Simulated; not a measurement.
# Sb2Ni2Sr, PBE: a self-consistent calculation at fixed positions

Program: an electronic-structure code (development build), plane waves with its own PAW datasets. The cell is a known structure type with other elements put in, then strained and with its atoms displaced. It was generated, and needn't be a real material.

## Input

Lengths are in Å, energies in eV and positions fractional. Keys for the starting density, mixing and convergence are left out.

```yaml
crystal:
  lattice:
    - [-0.018363, 4.331459, -0.010141]
    - [4.348378, -0.018363, -0.006007]
    - [2.171921, 2.16822, -4.996909]
  atoms:
    - { symbol: Sb, position: [0.379946, 0.364463, 0.268212] }
    - { symbol: Sb, position: [0.628208, 0.618759, 0.732083] }
    - { symbol: Ni, position: [0.768582, 0.255463, 0.492664] }
    - { symbol: Ni, position: [0.248862, 0.758131, 0.485379] }
    - { symbol: Sr, position: [0.991639, 0.996412, 0.981397] }
kpoints:
  mp_grid: { grid: [5, 5, 4], shift: [0.5, 0.0, 0.0] }
magnetization:
  spin_polarized: false
scf:
  occupations: { method: fermi_dirac }
  lower_state_search: "off"
hamiltonian:
  pseudopotentials: { kind: paw }
  xc: pbe
basis:
  ecutwfc: 420
```

## Result

- Free energy: -28194.5300 eV per cell, -5638.9060 eV per atom (its zero depends on the PAW datasets)
- Energy extrapolated to zero smearing: -28194.4970 eV per cell
- Valence electrons: 76
- k-points at the start of the run: 51
- Spin: not polarised

Electrons near each atom are the smooth valence density's integral over a sphere (radii in Å: Sb 1.40, Ni 1.38, Sr 1.40). The spheres may overlap, only waves up to 11 Å⁻¹ are summed, and the values aren't ionic charges.

| Atom | Electrons |
|---|---|
| Sb 1 | 13.52 |
| Sb 2 | 13.50 |
| Ni 3 | 17.95 |
| Ni 4 | 17.94 |
| Sr 5 | 8.17 |

Long-wave Fourier components of the smooth valence density, as the integral over the cell of the density times exp(-iG·r), in electrons:

| h k l | d, Å | Re | Im |
|---|---|---|---|
| 0 0 1 | 4.989 | -27.8 | -1.38 |
| 0 1 1 | 3.990 | -7.14 | 0.16 |
| 0 1 0 | 3.982 | -8.65 | -0.66 |
| 1 0 1 | 3.980 | -9.89 | 1.36 |
| 1 0 0 | 3.966 | -7.33 | 0.62 |
| 1 -1 0 | 3.082 | -4.78 | -0.95 |
| 1 1 1 | 3.056 | -4.97 | 2.17 |
| 0 1 2 | 2.645 | 16.1 | 1.57 |
| 1 0 2 | 2.644 | 20.0 | 0.95 |
| 0 1 -1 | 2.638 | 15.6 | 0.40 |
| 1 0 -1 | 2.632 | 15.2 | -0.43 |
| 1 -1 1 | 2.623 | 27.0 | 2.17 |
| 1 -1 -1 | 2.620 | 27.6 | -2.26 |
| 1 1 2 | 2.612 | 25.4 | 2.08 |

This state isn't known to be the ground state. Spin polarisation was switched off, and a magnetic state may lie much lower.
